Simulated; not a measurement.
# PbO3Ti, a composed functional: a self-consistent calculation at fixed positions

Program: an electronic-structure code (development build), plane waves with its own PAW datasets. The cell is a known structure type with other elements put in, at an estimated volume. It was generated, and needn't be a real material.

## Input

Lengths are in Å, energies in eV and positions fractional. Keys for the starting density, mixing and convergence are left out.

```yaml
crystal:
  lattice:
    - [2.87094537, 2.87435713, 0.0]
    - [2.87094537, -2.87435713, 0.0]
    - [0.0, 0.0, -4.03004747]
  atoms:
    - { symbol: Pb, position: [0.0, 0.0, 0.0] }
    - { symbol: O, position: [0.482, 0.038, 0.5] }
    - { symbol: O, position: [0.962, 0.518, 0.5] }
    - { symbol: O, position: [0.48, 0.52, 0.0] }
    - { symbol: Ti, position: [0.469, 0.531, 0.5] }
kpoints:
  mp_grid: { grid: [5, 5, 5], shift: [0.0, 0.0, 0.5] }
magnetization:
  spin_polarized: false
scf:
  occupations: { method: fermi_dirac }
  lower_state_search: "off"
hamiltonian:
  pseudopotentials: { kind: paw }
  xc: { exchange: { pbe: 0.33, rpbe: 0.67 }, correlation: pbe }
basis:
  ecutwfc: 420
```

## Result

- Free energy: -16128.7322 eV per cell, -3225.7464 eV per atom (its zero depends on the PAW datasets)
- Energy extrapolated to zero smearing: -16128.7322 eV per cell
- Valence electrons: 44
- k-points at the start of the run: 27
- Spin: not polarised

Electrons near each atom are the smooth valence density's integral over a sphere (radii in Å: Pb 1.40, O 0.95, Ti 1.40). The spheres may overlap, only waves up to 11 Å⁻¹ are summed, and the values aren't ionic charges.

| Atom | Electrons |
|---|---|
| Pb 1 | 11.73 |
| O 2 | 5.64 |
| O 3 | 5.64 |
| O 4 | 5.65 |
| Ti 5 | 11.45 |

Long-wave Fourier components of the smooth valence density, as the integral over the cell of the density times exp(-iG·r), in electrons:

| h k l | d, Å | Re | Im |
|---|---|---|---|
| 1 0 0 | 4.062 | -4.27 | -1.67 |
| 0 1 0 | 4.062 | -4.27 | 1.67 |
| 0 0 1 | 4.030 | -4.36 | 0.00 |
| 1 -1 0 | 2.874 | 9.50 | 0.69 |
| 1 1 0 | 2.871 | 9.68 | 0.00 |
| 0 1 1 | 2.861 | 9.57 | -0.24 |
| 0 1 -1 | 2.861 | 9.57 | -0.24 |
| 1 0 1 | 2.861 | 9.57 | 0.24 |
| 1 0 -1 | 2.861 | 9.57 | 0.24 |
| 1 -1 1 | 2.340 | 10.7 | 1.28 |
| 1 -1 -1 | 2.340 | 10.7 | 1.28 |
| 1 1 1 | 2.338 | 10.7 | 0.00 |
| 1 1 -1 | 2.338 | 10.7 | 0.00 |
| 2 0 0 | 2.031 | 17.7 | 4.73 |

This state isn't known to be the ground state.
